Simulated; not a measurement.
# S8Pt6Au, a composed functional: a self-consistent calculation at fixed positions

Program: an electronic-structure code (development build), plane waves with its own PAW datasets. The cell is a known structure type with other elements put in, then strained and with its atoms displaced. It was generated, and needn't be a real material.

## Input

Lengths are in Å, energies in eV and positions fractional. Keys for the starting density, mixing and convergence are left out.

```yaml
crystal:
  lattice:
    - [6.430944, 0.05215, -0.039596]
    - [0.122404, 6.428474, 0.08859]
    - [0.031229, 0.159054, 6.321329]
  atoms:
    - { symbol: S, position: [0.201462, 0.208601, 0.330255] }
    - { symbol: S, position: [0.748076, 0.757748, 0.719621] }
    - { symbol: S, position: [0.366563, 0.101783, 0.743992] }
    - { symbol: S, position: [0.753686, 0.36267, 0.100417] }
    - { symbol: S, position: [0.156327, 0.758235, 0.382363] }
    - { symbol: S, position: [0.637335, 0.883743, 0.24291] }
    - { symbol: S, position: [0.248653, 0.61535, 0.877168] }
    - { symbol: S, position: [0.874777, 0.226875, 0.64784] }
    - { symbol: Pt, position: [0.213877, 0.425815, 0.583734] }
    - { symbol: Pt, position: [0.582917, 0.189859, 0.411015] }
    - { symbol: Pt, position: [0.44234, 0.562917, 0.285219] }
    - { symbol: Pt, position: [0.796776, 0.607009, 0.485916] }
    - { symbol: Pt, position: [0.47828, 0.790898, 0.610296] }
    - { symbol: Pt, position: [0.589376, 0.484881, 0.826011] }
    - { symbol: Au, position: [0.996216, 0.986193, 0.039448] }
kpoints:
  mp_grid: { grid: [3, 3, 3], shift: [0.5, 0.0, 0.5] }
magnetization:
  spin_polarized: false
scf:
  occupations: { method: fermi_dirac }
  lower_state_search: "off"
hamiltonian:
  pseudopotentials: { kind: paw }
  xc: { exchange: slater, correlation: lyp }
basis:
  ecutwfc: 420
```

## Result

- Free energy: -92417.4202 eV per cell, -6161.1613 eV per atom (its zero depends on the PAW datasets)
- Energy extrapolated to zero smearing: -92417.2722 eV per cell
- Valence electrons: 175
- k-points at the start of the run: 14
- Spin: not polarised

Electrons near each atom are the smooth valence density's integral over a sphere (radii in Å: S 1.32, Pt 1.40, Au 1.40). The spheres may overlap, only waves up to 11 Å⁻¹ are summed, and the values aren't ionic charges.

| Atom | Electrons |
|---|---|
| S 1 | 5.42 |
| S 2 | 7.82 |
| S 3 | 5.34 |
| S 4 | 5.48 |
| S 5 | 5.43 |
| S 6 | 5.42 |
| S 7 | 5.44 |
| S 8 | 5.20 |
| Pt 9 | 17.50 |
| Pt 10 | 17.18 |
| Pt 11 | 17.32 |
| Pt 12 | 17.88 |
| Pt 13 | 18.12 |
| Pt 14 | 17.64 |
| Au 15 | 17.63 |

Long-wave Fourier components of the smooth valence density, as its integral over the cell times exp(-iG·r), in electrons:

| h k l | d, Å | Re | Im |
|---|---|---|---|
| 1 0 0 | 6.429 | -31.4 | 8.31 |
| 0 1 0 | 6.423 | -27.1 | 9.42 |
| 0 0 1 | 6.319 | -37.2 | 4.35 |
| 1 1 0 | 4.607 | 18.5 | -4.67 |
| 0 1 1 | 4.595 | 15.6 | -13.1 |
| 1 0 -1 | 4.511 | 21.5 | 4.46 |
| 1 0 1 | 4.502 | 23.4 | -1.75 |
| 1 -1 0 | 4.484 | 24.9 | 6.68 |
| 0 1 -1 | 4.419 | 25.1 | 6.90 |
| 1 1 1 | 3.770 | 48.3 | -13.8 |
| 1 -1 -1 | 3.707 | 21.3 | -7.40 |
| 1 1 -1 | 3.676 | 20.9 | 8.71 |
| 1 -1 1 | 3.608 | 14.0 | -7.33 |
| 2 0 0 | 3.215 | 10.3 | -9.11 |

This state isn't known to be the ground state.
